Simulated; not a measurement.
# ZrF6Cs2, PBE: a self-consistent calculation at fixed positions

Program: an electronic-structure code (development build), plane waves with its own PAW datasets. The cell matches entry 1534287 of the Crystallography Open Database, at 1.020 times its volume per atom.

## Input

Lengths are in Å, energies in eV and positions fractional. Keys for the starting density, mixing and convergence are left out.

```yaml
crystal:
  lattice:
    - [3.226698, 5.588802, 0.0]
    - [-3.226698, 5.588802, 0.0]
    - [0.0, 0.0, 5.043917]
  atoms:
    - { symbol: Zr, position: [0.0, 0.0, 0.0] }
    - { symbol: F, position: [0.16, 0.68, 0.198] }
    - { symbol: F, position: [0.16, 0.16, 0.198] }
    - { symbol: F, position: [0.68, 0.16, 0.198] }
    - { symbol: F, position: [0.84, 0.32, 0.802] }
    - { symbol: F, position: [0.32, 0.84, 0.802] }
    - { symbol: F, position: [0.84, 0.84, 0.802] }
    - { symbol: Cs, position: [0.3333, 0.3334, 0.692] }
    - { symbol: Cs, position: [0.6667, 0.6666, 0.308] }
kpoints:
  mp_grid: { grid: [3, 3, 4], shift: [0.0, 0.0, 0.0] }
magnetization:
  spin_polarized: false
scf:
  occupations: { method: fermi_dirac }
  lower_state_search: "off"
hamiltonian:
  pseudopotentials: { kind: paw }
  xc: pbe
basis:
  ecutwfc: 420
```

## Result

- Free energy: -20389.4764 eV per cell, -2265.4974 eV per atom (its zero depends on the PAW datasets)
- Energy extrapolated to zero smearing: -20389.4764 eV per cell
- Valence electrons: 72
- k-points at the start of the run: 14
- Spin: not polarised

Electrons near each atom are the smooth valence density's integral over a sphere (radii in Å: Zr 1.40, F 0.96, Cs 1.40). The spheres may overlap, only waves up to 11 Å⁻¹ are summed, and the values aren't ionic charges.

| Atom | Electrons |
|---|---|
| Zr 1 | 10.34 |
| F 2 | 6.71 |
| F 3 | 6.71 |
| F 4 | 6.71 |
| F 5 | 6.71 |
| F 6 | 6.71 |
| F 7 | 6.71 |
| Cs 8 | 6.70 |
| Cs 9 | 6.70 |

Long-wave Fourier components of the smooth valence density, as its integral over the cell times exp(-iG·r), in electrons:

| h k l | d, Å | Re | Im |
|---|---|---|---|
| 0 1 0 | 5.589 | 11.4 | 0.00 |
| 1 1 0 | 5.589 | 11.4 | 0.00 |
| 1 0 0 | 5.589 | 11.4 | 0.00 |
| 0 0 1 | 5.044 | 17.1 | 0.00 |
| 0 1 1 | 3.744 | 9.15 | 0.00 |
| 0 1 -1 | 3.744 | 13.2 | 0.00 |
| 1 1 1 | 3.744 | 13.2 | 0.00 |
| 1 1 -1 | 3.744 | 9.15 | 0.00 |
| 1 0 1 | 3.744 | 9.15 | 0.00 |
| 1 0 -1 | 3.744 | 13.2 | 0.00 |
| 1 2 0 | 3.227 | 1.82 | 0.00 |
| 1 -1 0 | 3.227 | 1.82 | 0.00 |
| 2 1 0 | 3.227 | 1.82 | 0.00 |
| 0 2 0 | 2.794 | -13.0 | 0.00 |

This state isn't known to be the ground state.
